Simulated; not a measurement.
# Mo3Hg, a composed functional: a self-consistent calculation at fixed positions

Program: an electronic-structure code (development build), plane waves with its own PAW datasets. The cell is a known structure type with other elements put in, at an estimated volume. It was generated, and needn't be a real material.

## Input

Lengths are in Å, energies in eV and positions fractional. Keys for the starting density, mixing and convergence are left out.

```yaml
crystal:
  lattice:
    - [4.28362761, 0.0, 0.0]
    - [0.0, 4.28362761, 0.0]
    - [0.0, 0.0, 4.28362761]
  atoms:
    - { symbol: Mo, position: [0.0, 0.5, 0.5] }
    - { symbol: Mo, position: [0.5, 0.0, 0.5] }
    - { symbol: Mo, position: [0.5, 0.5, 0.0] }
    - { symbol: Hg, position: [0.0, 0.0, 0.0] }
kpoints:
  mp_grid: { grid: [4, 4, 4], shift: [0.0, 0.0, 0.0] }
magnetization:
  spin_polarized: false
scf:
  occupations: { method: cold, width: 0.2955 }
  lower_state_search: "off"
hamiltonian:
  pseudopotentials: { kind: paw }
  xc:
    exchange: { pbe: { weight: 1.0, kappa: 0.844, mu: 0.2442 } }
    correlation: { pbe: { weight: 1.0, beta: 0.0636 } }
basis:
  ecutwfc: 420
```

## Result

- Free energy: -28776.6201 eV per cell, -7194.1550 eV per atom (its zero depends on the PAW datasets)
- Energy extrapolated to zero smearing: -28776.6206 eV per cell
- Valence electrons: 62
- k-points at the start of the run: 10
- Spin: not polarised

Electrons near each atom are the smooth valence density's integral over a sphere (radii in Å: Mo 1.40, Hg 1.40). The spheres may overlap, only waves up to 11 Å⁻¹ are summed, and the values aren't ionic charges.

| Atom | Electrons |
|---|---|
| Mo 1 | 12.33 |
| Mo 2 | 12.33 |
| Mo 3 | 12.33 |
| Hg 4 | 18.74 |

Long-wave Fourier components of the smooth valence density, as its integral over the cell times exp(-iG·r), in electrons:

| h k l | d, Å | Re | Im |
|---|---|---|---|
| 0 0 1 | 4.284 | 5.39 | 0.00 |
| 0 1 0 | 4.284 | 5.39 | 0.00 |
| 1 0 0 | 4.284 | 5.39 | 0.00 |
| 0 1 1 | 3.029 | 4.88 | 0.00 |
| 0 1 -1 | 3.029 | 4.88 | 0.00 |
| 1 0 1 | 3.029 | 4.88 | 0.00 |
| 1 0 -1 | 3.029 | 4.88 | 0.00 |
| 1 1 0 | 3.029 | 4.88 | 0.00 |
| 1 -1 0 | 3.029 | 4.88 | 0.00 |
| 1 1 1 | 2.473 | 28.4 | 0.00 |
| 1 1 -1 | 2.473 | 28.4 | 0.00 |
| 1 -1 1 | 2.473 | 28.4 | 0.00 |
| 1 -1 -1 | 2.473 | 28.4 | 0.00 |
| 0 0 2 | 2.142 | 23.1 | 0.00 |

This state isn't known to be the ground state.
